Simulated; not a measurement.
# Tb2Cd6, PBE: a self-consistent calculation at fixed positions

Program: an electronic-structure code (development build), plane waves with its own PAW datasets. The cell matches entry 1524115 of the Crystallography Open Database, at 0.964 times its volume per atom.

## Input

Lengths are in Å, energies in eV and positions fractional. Keys for the starting density, mixing and convergence are left out.

```yaml
crystal:
  lattice:
    - [6.50485435, 0.0, 0.0]
    - [-3.25242718, 5.6333718, 0.0]
    - [0.0, 0.0, 4.86505811]
  atoms:
    - { symbol: Tb, position: [0.3333, 0.6667, 0.25] }
    - { symbol: Tb, position: [0.6666, 0.3333, 0.75] }
    - { symbol: Cd, position: [0.833, 0.666, 0.25] }
    - { symbol: Cd, position: [0.167, 0.833, 0.75] }
    - { symbol: Cd, position: [0.334, 0.167, 0.25] }
    - { symbol: Cd, position: [0.167, 0.334, 0.75] }
    - { symbol: Cd, position: [0.833, 0.167, 0.25] }
    - { symbol: Cd, position: [0.666, 0.833, 0.75] }
kpoints:
  mp_grid: { grid: [3, 3, 4], shift: [0.0, 0.0, 0.5] }
magnetization:
  spin_polarized: true
scf:
  occupations: { method: fermi_dirac, width: 0.0717 }
hamiltonian:
  pseudopotentials: { kind: paw }
  xc: pbe
basis:
  ecutwfc: 420
```

## Result

- Free energy: -69416.1743 eV per cell, -8677.0218 eV per atom (its zero depends on the PAW datasets)
- Energy extrapolated to zero smearing: -69416.0752 eV per cell
- Valence electrons: 158
- k-points at the start of the run: 8
- Spin: collinear
- Total spin moment of the cell: about 12.2 μB

Electrons near each atom are the smooth valence density's integral over a sphere (radii in Å: Tb 1.40, Cd 1.40). The spheres may overlap, only waves up to 11 Å⁻¹ are summed, and the values aren't ionic charges. The spin moments are the program's own, from other spheres that don't overlap.

| Atom | Electrons | Spin moment, μB |
|---|---|---|
| Tb 1 | 16.80 | 5.88 |
| Tb 2 | 16.80 | 5.88 |
| Cd 3 | 18.83 | 0.01 |
| Cd 4 | 18.83 | 0.01 |
| Cd 5 | 18.83 | 0.01 |
| Cd 6 | 18.83 | 0.01 |
| Cd 7 | 18.83 | 0.01 |
| Cd 8 | 18.83 | 0.01 |

Long-wave Fourier components of the smooth valence density, as its integral over the cell times exp(-iG·r), in electrons:

| h k l | d, Å | Re | Im |
|---|---|---|---|
| 0 1 0 | 5.633 | 1.32 | 0.00 |
| 1 0 0 | 5.633 | 1.32 | -0.01 |
| 1 -1 0 | 5.633 | 1.32 | -0.01 |
| 0 1 1 | 3.682 | -3.49 | 0.00 |
| 0 1 -1 | 3.682 | 3.49 | 0.00 |
| 1 0 1 | 3.682 | 3.49 | -0.01 |
| 1 0 -1 | 3.682 | -3.49 | 0.01 |
| 1 -1 1 | 3.682 | -3.49 | 0.01 |
| 1 -1 -1 | 3.682 | 3.49 | -0.01 |
| 1 1 0 | 3.252 | -4.03 | 0.01 |
| 1 -2 0 | 3.252 | -4.03 | 0.01 |
| 2 -1 0 | 3.252 | -4.04 | 0.02 |
| 0 2 0 | 2.817 | -49.4 | 0.00 |
| 2 0 0 | 2.817 | -49.4 | -0.01 |

This state isn't known to be the ground state. An open f shell has many self-consistent states, and a run often ends in a higher one.
